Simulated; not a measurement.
# Rh4Ho2, r2SCAN: a self-consistent calculation at fixed positions

Program: an electronic-structure code (development build), plane waves with its own PAW datasets. The cell matches entry 1522391 of the Crystallography Open Database, at 0.972 times its volume per atom.

## Input

Lengths are in Å, energies in eV and positions fractional. Keys for the starting density, mixing and convergence are left out.

```yaml
crystal:
  lattice:
    - [0.0, 3.67741688, 3.67741688]
    - [3.67741688, 0.0, 3.67741688]
    - [3.67741688, 3.67741688, 0.0]
  atoms:
    - { symbol: Rh, position: [0.625, 0.625, 0.625] }
    - { symbol: Rh, position: [0.125, 0.625, 0.625] }
    - { symbol: Rh, position: [0.625, 0.625, 0.125] }
    - { symbol: Rh, position: [0.625, 0.125, 0.625] }
    - { symbol: Ho, position: [0.0, 0.0, 0.0] }
    - { symbol: Ho, position: [0.25, 0.25, 0.25] }
kpoints:
  mp_grid: { grid: [4, 4, 4], shift: [0.0, 0.0, 0.0] }
magnetization:
  spin_polarized: false
scf:
  occupations: { method: fermi_dirac }
  lower_state_search: standard
hamiltonian:
  pseudopotentials: { kind: paw }
  xc: r2scan
basis:
  ecutwfc: 500
```

## Result

- Free energy: -48320.9017 eV per cell, -8053.4836 eV per atom (its zero depends on the PAW datasets)
- Energy extrapolated to zero smearing: -48320.4787 eV per cell
- Valence electrons: 110
- k-points at the start of the run: 36 (the crystal's symmetry wasn't imposed)
- Spin: not polarised

Electrons near each atom are the smooth valence density's integral over a sphere (radii in Å: Rh 1.40, Ho 1.40). The spheres may overlap, only waves up to 11 Å⁻¹ are summed, and the values aren't ionic charges.

| Atom | Electrons |
|---|---|
| Rh 1 | 16.56 |
| Rh 2 | 16.56 |
| Rh 3 | 16.56 |
| Rh 4 | 16.56 |
| Ho 5 | 19.06 |
| Ho 6 | 19.06 |

Long-wave Fourier components of the smooth valence density, as its integral over the cell times exp(-iG·r), in electrons:

| h k l | d, Å | Re | Im |
|---|---|---|---|
| 0 1 0 | 4.246 | -2.52 | 2.52 |
| 1 0 0 | 4.246 | -2.52 | 2.52 |
| 0 0 1 | 4.246 | -2.52 | 2.52 |
| 1 1 1 | 4.246 | -2.52 | -2.52 |
| 0 1 -1 | 2.600 | 24.2 | 0.00 |
| 1 0 -1 | 2.600 | 24.2 | 0.00 |
| 1 -1 0 | 2.600 | 24.2 | 0.00 |
| 1 1 2 | 2.600 | 24.2 | 0.00 |
| 1 2 1 | 2.600 | 24.2 | 0.00 |
| 2 1 1 | 2.600 | 24.2 | 0.00 |
| 0 2 1 | 2.218 | 21.5 | 21.5 |
| 2 0 1 | 2.218 | 21.5 | 21.5 |
| 0 1 2 | 2.218 | 21.5 | 21.5 |
| 1 0 2 | 2.218 | 21.5 | 21.5 |

This state isn't known to be the ground state.
